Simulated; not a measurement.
# Na4B4, a composed functional: a self-consistent calculation at fixed positions

Program: an electronic-structure code (development build), plane waves with its own PAW datasets. The cell is a known structure type with other elements put in, at an estimated volume, with no exact symmetry. It was generated, and needn't be a real material.

## Input

Lengths are in Å, energies in eV and positions fractional. Keys for the starting density, mixing and convergence are left out.

```yaml
crystal:
  lattice:
    - [4.52973135, 0.19902851, 0.00876997]
    - [0.19816107, 4.52273047, -0.03294349]
    - [2.15053455, 0.05817061, 5.00551255]
  atoms:
    - { symbol: Na, position: [0.21013, 0.847418, 0.105189] }
    - { symbol: Na, position: [0.307488, 0.361067, 0.401608] }
    - { symbol: Na, position: [0.816812, 0.142198, 0.90584] }
    - { symbol: Na, position: [0.720385, 0.66843, 0.58974] }
    - { symbol: B, position: [0.19862, 0.841941, 0.608943] }
    - { symbol: B, position: [0.294073, 0.355973, 0.898557] }
    - { symbol: B, position: [0.785625, 0.129038, 0.4092] }
    - { symbol: B, position: [0.716575, 0.645627, 0.11564] }
kpoints:
  mp_grid: { grid: [4, 4, 4], shift: [0.0, 0.0, 0.5] }
magnetization:
  spin_polarized: false
scf:
  occupations: { method: fermi_dirac }
  lower_state_search: "off"
hamiltonian:
  pseudopotentials: { kind: paw }
  xc: { exchange: { slater: 0.18, pbe: 0.82 }, correlation: vwn5 }
basis:
  ecutwfc: 420
```

## Result

- Free energy: -6588.1246 eV per cell, -823.5156 eV per atom (its zero depends on the PAW datasets)
- Energy extrapolated to zero smearing: -6588.0737 eV per cell
- Valence electrons: 48
- k-points at the start of the run: 32
- Spin: not polarised

Electrons near each atom are the smooth valence density's integral over a sphere (radii in Å: Na 1.40, B 1.15). The spheres may overlap, only waves up to 11 Å⁻¹ are summed, and the values aren't ionic charges.

| Atom | Electrons |
|---|---|
| Na 1 | 8.74 |
| Na 2 | 8.70 |
| Na 3 | 8.74 |
| Na 4 | 8.72 |
| B 5 | 2.34 |
| B 6 | 2.29 |
| B 7 | 2.32 |
| B 8 | 2.31 |

Long-wave Fourier components of the smooth valence density, as its integral over the cell times exp(-iG·r), in electrons:

| h k l | d, Å | Re | Im |
|---|---|---|---|
| 0 0 1 | 5.001 | -0.47 | -0.74 |
| 0 1 0 | 4.509 | 0.55 | 1.37 |
| 1 0 0 | 4.147 | 0.95 | 0.03 |
| 1 0 1 | 4.085 | -5.78 | 0.66 |
| 0 1 -1 | 3.374 | 9.83 | -1.71 |
| 0 1 1 | 3.325 | 10.4 | -0.15 |
| 1 1 0 | 3.193 | 5.45 | 1.34 |
| 1 1 1 | 3.144 | 16.5 | -2.59 |
| 1 -1 0 | 2.929 | 6.12 | 0.91 |
| 1 -1 1 | 2.923 | -16.5 | 1.28 |
| 1 0 -1 | 2.708 | 16.5 | -1.83 |
| 1 0 2 | 2.657 | 0.14 | 1.07 |
| 0 0 2 | 2.501 | 9.44 | -0.14 |
| 1 1 -1 | 2.390 | 11.0 | -0.77 |

This state isn't known to be the ground state.
